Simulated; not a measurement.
# Ti2Ge2Nd2, PBE: a self-consistent calculation at fixed positions

Program: an electronic-structure code (development build), plane waves with its own PAW datasets. The cell matches entry 1526896 of the Crystallography Open Database, at 1.014 times its volume per atom.

## Input

Lengths are in Å, energies in eV and positions fractional. Keys for the starting density, mixing and convergence are left out.

```yaml
crystal:
  lattice:
    - [4.129153, 0.0, 0.0]
    - [0.0, 4.129153, 0.0]
    - [0.0, 0.0, 7.872517]
  atoms:
    - { symbol: Ti, position: [0.75, 0.25, 0.0] }
    - { symbol: Ti, position: [0.25, 0.75, 0.0] }
    - { symbol: Ge, position: [0.25, 0.25, 0.225] }
    - { symbol: Ge, position: [0.75, 0.75, 0.775] }
    - { symbol: Nd, position: [0.25, 0.25, 0.652] }
    - { symbol: Nd, position: [0.75, 0.75, 0.348] }
kpoints:
  mp_grid: { grid: [4, 4, 3], shift: [0.0, 0.0, 0.5] }
magnetization:
  spin_polarized: false
scf:
  occupations: { method: fermi_dirac }
  lower_state_search: "off"
hamiltonian:
  pseudopotentials: { kind: paw }
  xc: pbe
basis:
  ecutwfc: 420
```

## Result

- Free energy: -28251.8877 eV per cell, -4708.6479 eV per atom (its zero depends on the PAW datasets)
- Energy extrapolated to zero smearing: -28251.2566 eV per cell
- Valence electrons: 80
- k-points at the start of the run: 12
- Spin: not polarised

Electrons near each atom are the smooth valence density's integral over a sphere (radii in Å: Ti 1.40, Ge 1.40, Nd 1.40). The spheres may overlap, only waves up to 11 Å⁻¹ are summed, and the values aren't ionic charges.

| Atom | Electrons |
|---|---|
| Ti 1 | 10.90 |
| Ti 2 | 10.90 |
| Ge 3 | 13.10 |
| Ge 4 | 13.10 |
| Nd 5 | 11.57 |
| Nd 6 | 11.57 |

Long-wave Fourier components of the smooth valence density, as its integral over the cell times exp(-iG·r), in electrons:

| h k l | d, Å | Re | Im |
|---|---|---|---|
| 0 0 1 | 7.872 | 12.0 | 0.00 |
| 0 0 2 | 3.936 | -9.56 | 0.00 |
| 0 1 1 | 3.657 | -8.00 | 0.00 |
| 0 1 -1 | 3.657 | 8.00 | 0.00 |
| 1 0 1 | 3.657 | -8.00 | 0.00 |
| 1 0 -1 | 3.657 | 8.00 | 0.00 |
| 1 1 0 | 2.920 | -17.5 | 0.00 |
| 1 -1 0 | 2.920 | 17.5 | 0.00 |
| 0 1 2 | 2.849 | -17.2 | 0.00 |
| 0 1 -2 | 2.849 | 17.2 | 0.00 |
| 1 0 2 | 2.849 | -17.2 | 0.00 |
| 1 0 -2 | 2.849 | 17.2 | 0.00 |
| 1 1 1 | 2.737 | 17.2 | 0.00 |
| 1 1 -1 | 2.737 | 17.2 | 0.00 |

This state isn't known to be the ground state.
